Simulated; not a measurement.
# Co3O8ClIn4, PBE +U: a self-consistent calculation at fixed positions

Program: an electronic-structure code (development build), plane waves with its own PAW datasets. The cell is a known structure type with other elements put in, at an estimated volume. It was generated, and needn't be a real material.

## Input

Lengths are in Å, energies in eV and positions fractional. Keys for the starting density, mixing and convergence are left out.

```yaml
crystal:
  lattice:
    - [3.816482, 0.0, 0.0]
    - [0.0, 3.816482, 0.0]
    - [0.0, 0.0, 14.922808]
  atoms:
    - { symbol: Co, position: [0.0, 0.0, 0.5] }
    - { symbol: O, position: [0.0, 0.5, 0.5] }
    - { symbol: O, position: [0.5, 0.0, 0.5] }
    - { symbol: Cl, position: [0.0, 0.0, 0.0] }
    - { symbol: In, position: [0.5, 0.5, 0.1201] }
    - { symbol: In, position: [0.5, 0.5, 0.8799] }
    - { symbol: In, position: [0.5, 0.5, 0.3802] }
    - { symbol: In, position: [0.5, 0.5, 0.6198] }
    - { symbol: Co, position: [0.0, 0.0, 0.244] }
    - { symbol: Co, position: [0.0, 0.0, 0.756] }
    - { symbol: O, position: [0.0, 0.0, 0.37] }
    - { symbol: O, position: [0.0, 0.0, 0.63] }
    - { symbol: O, position: [0.0, 0.5, 0.212] }
    - { symbol: O, position: [0.5, 0.0, 0.212] }
    - { symbol: O, position: [0.0, 0.5, 0.788] }
    - { symbol: O, position: [0.5, 0.0, 0.788] }
kpoints:
  mp_grid: { grid: [5, 5, 2], shift: [0.0, 0.0, 0.5] }
magnetization:
  spin_polarized: false
scf:
  occupations: { method: gaussian, width: 0.1525 }
  lower_state_search: "off"
hamiltonian:
  pseudopotentials: { kind: paw }
  xc: pbe
  hubbard:
    projectors: all-electron-ortho-atomic
    sites:
      - { species: Co, l: d, u_eff: 6.83 }
      - { species: O, l: p, u_eff: 3.9 }
basis:
  ecutwfc: 420
```

## Result

- Free energy: -43356.7892 eV per cell, -2709.7993 eV per atom (its zero depends on the PAW datasets)
- Energy extrapolated to zero smearing: -43356.7309 eV per cell
- Valence electrons: 158
- k-points at the start of the run: 6
- Spin: not polarised

Electrons near each atom are the smooth valence density's integral over a sphere (radii in Å: Co 1.39, O 0.95, Cl 1.28, In 1.40). The spheres may overlap, only waves up to 11 Å⁻¹ are summed, and the values aren't ionic charges.

| Atom | Electrons |
|---|---|
| Co 1 | 17.67 |
| O 2 | 5.70 |
| O 3 | 5.70 |
| Cl 4 | 6.15 |
| In 5 | 11.23 |
| In 6 | 11.23 |
| In 7 | 11.01 |
| In 8 | 11.01 |
| Co 9 | 17.14 |
| Co 10 | 17.14 |
| O 11 | 5.66 |
| O 12 | 5.66 |
| O 13 | 5.69 |
| O 14 | 5.69 |
| O 15 | 5.69 |
| O 16 | 5.69 |

Eigenvalues of the Hubbard occupation matrices (for one spin):

- Co 1 3d: 0.28 0.32 0.99 0.99 0.99
- O 2 2p: 0.79 0.86 0.87
- O 3 2p: 0.79 0.86 0.87
- Co 9 3d: 0.24 0.40 0.99 0.99 0.99
- Co 10 3d: 0.24 0.40 0.99 0.99 0.99
- O 11 2p: 0.76 0.86 0.86
- O 12 2p: 0.76 0.86 0.86
- O 13 2p: 0.82 0.84 0.87
- O 14 2p: 0.82 0.84 0.87
- O 15 2p: 0.82 0.84 0.87
- O 16 2p: 0.82 0.84 0.87

Long-wave Fourier components of the smooth valence density, as its integral over the cell times exp(-iG·r), in electrons:

| h k l | d, Å | Re | Im |
|---|---|---|---|
| 0 0 1 | 14.923 | -23.1 | 0.00 |
| 0 0 2 | 7.461 | -16.3 | 0.00 |
| 0 0 3 | 4.974 | -29.7 | 0.00 |
| 0 1 0 | 3.817 | 20.2 | 0.00 |
| 1 0 0 | 3.817 | 20.2 | 0.00 |
| 0 0 4 | 3.731 | 22.1 | 0.00 |
| 0 1 1 | 3.697 | -15.1 | 0.00 |
| 0 1 -1 | 3.697 | -15.1 | 0.00 |
| 1 0 1 | 3.697 | -15.1 | 0.00 |
| 1 0 -1 | 3.697 | -15.1 | 0.00 |
| 0 1 2 | 3.398 | -11.8 | 0.00 |
| 0 1 -2 | 3.398 | -11.8 | 0.00 |
| 1 0 2 | 3.398 | -11.8 | 0.00 |
| 1 0 -2 | 3.398 | -11.8 | 0.00 |

This state isn't known to be the ground state.
